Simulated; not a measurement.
# Hg3Sr3O6, r2SCAN: a self-consistent calculation at fixed positions

Program: an electronic-structure code (development build), plane waves with its own PAW datasets. The cell is a known structure type with other elements put in, at an estimated volume, with no exact symmetry. It was generated, and needn't be a real material.

## Input

Lengths are in Å, energies in eV and positions fractional. Keys for the starting density, mixing and convergence are left out.

```yaml
crystal:
  lattice:
    - [3.73599768, 0.00778923, -0.00989115]
    - [-1.86125361, 3.22923154, 0.00100423]
    - [-0.04900433, -0.02254939, 18.41847157]
  atoms:
    - { symbol: Hg, position: [0.388636, 0.006233, 0.668266] }
    - { symbol: Hg, position: [0.001812, 0.375592, 0.335219] }
    - { symbol: Hg, position: [0.617628, 0.617276, 0.00416] }
    - { symbol: Sr, position: [0.36227, 0.006371, 0.168076] }
    - { symbol: Sr, position: [0.051506, 0.413434, 0.832689] }
    - { symbol: Sr, position: [0.647383, 0.621396, 0.503605] }
    - { symbol: O, position: [0.609476, 0.602115, 0.114542] }
    - { symbol: O, position: [0.381038, 0.043851, 0.765974] }
    - { symbol: O, position: [0.000155, 0.368529, 0.433586] }
    - { symbol: O, position: [0.600935, 0.610366, 0.903727] }
    - { symbol: O, position: [0.000476, 0.366235, 0.226432] }
    - { symbol: O, position: [0.347427, 0.98657, 0.561702] }
kpoints:
  mp_grid: { grid: [6, 6, 1], shift: [0.5, 0.5, 0.5] }
magnetization:
  spin_polarized: false
scf:
  occupations: { method: fermi_dirac }
  lower_state_search: "off"
hamiltonian:
  pseudopotentials: { kind: paw }
  xc: r2scan
basis:
  ecutwfc: 500
```

## Result

- Free energy: -55564.6460 eV per cell, -4630.3872 eV per atom (its zero depends on the PAW datasets)
- Energy extrapolated to zero smearing: -55564.6460 eV per cell
- Valence electrons: 126
- k-points at the start of the run: 18
- Spin: not polarised

Electrons near each atom are the smooth valence density's integral over a sphere (radii in Å: Hg 1.40, Sr 1.40, O 0.95). The spheres may overlap, only waves up to 11 Å⁻¹ are summed, and the values aren't ionic charges.

| Atom | Electrons |
|---|---|
| Hg 1 | 19.15 |
| Hg 2 | 19.08 |
| Hg 3 | 18.97 |
| Sr 4 | 8.33 |
| Sr 5 | 8.20 |
| Sr 6 | 8.21 |
| O 7 | 5.70 |
| O 8 | 5.82 |
| O 9 | 5.81 |
| O 10 | 5.79 |
| O 11 | 5.70 |
| O 12 | 5.72 |

Long-wave Fourier components of the smooth valence density, as the integral over the cell of the density times exp(-iG·r), in electrons:

| h k l | d, Å | Re | Im |
|---|---|---|---|
| 0 0 1 | 18.418 | -0.25 | -0.84 |
| 0 0 2 | 9.209 | -0.58 | -1.61 |
| 0 0 3 | 6.139 | 15.7 | -1.51 |
| 0 0 4 | 4.605 | -0.13 | 1.60 |
| 0 0 5 | 3.684 | 0.97 | 3.36 |
| 1 0 0 | 3.241 | -12.4 | -2.50 |
| 0 1 0 | 3.233 | -13.4 | -2.31 |
| 1 -1 0 | 3.229 | -9.66 | -1.06 |
| 1 0 -1 | 3.195 | -25.4 | 37.8 |
| 1 0 1 | 3.188 | -4.59 | -9.51 |
| 0 1 -1 | 3.186 | -5.81 | -6.91 |
| 0 1 1 | 3.183 | -23.4 | 38.1 |
| 1 -1 -1 | 3.182 | 7.94 | 1.13 |
| 1 -1 1 | 3.179 | 45.6 | 0.17 |

This state isn't known to be the ground state.
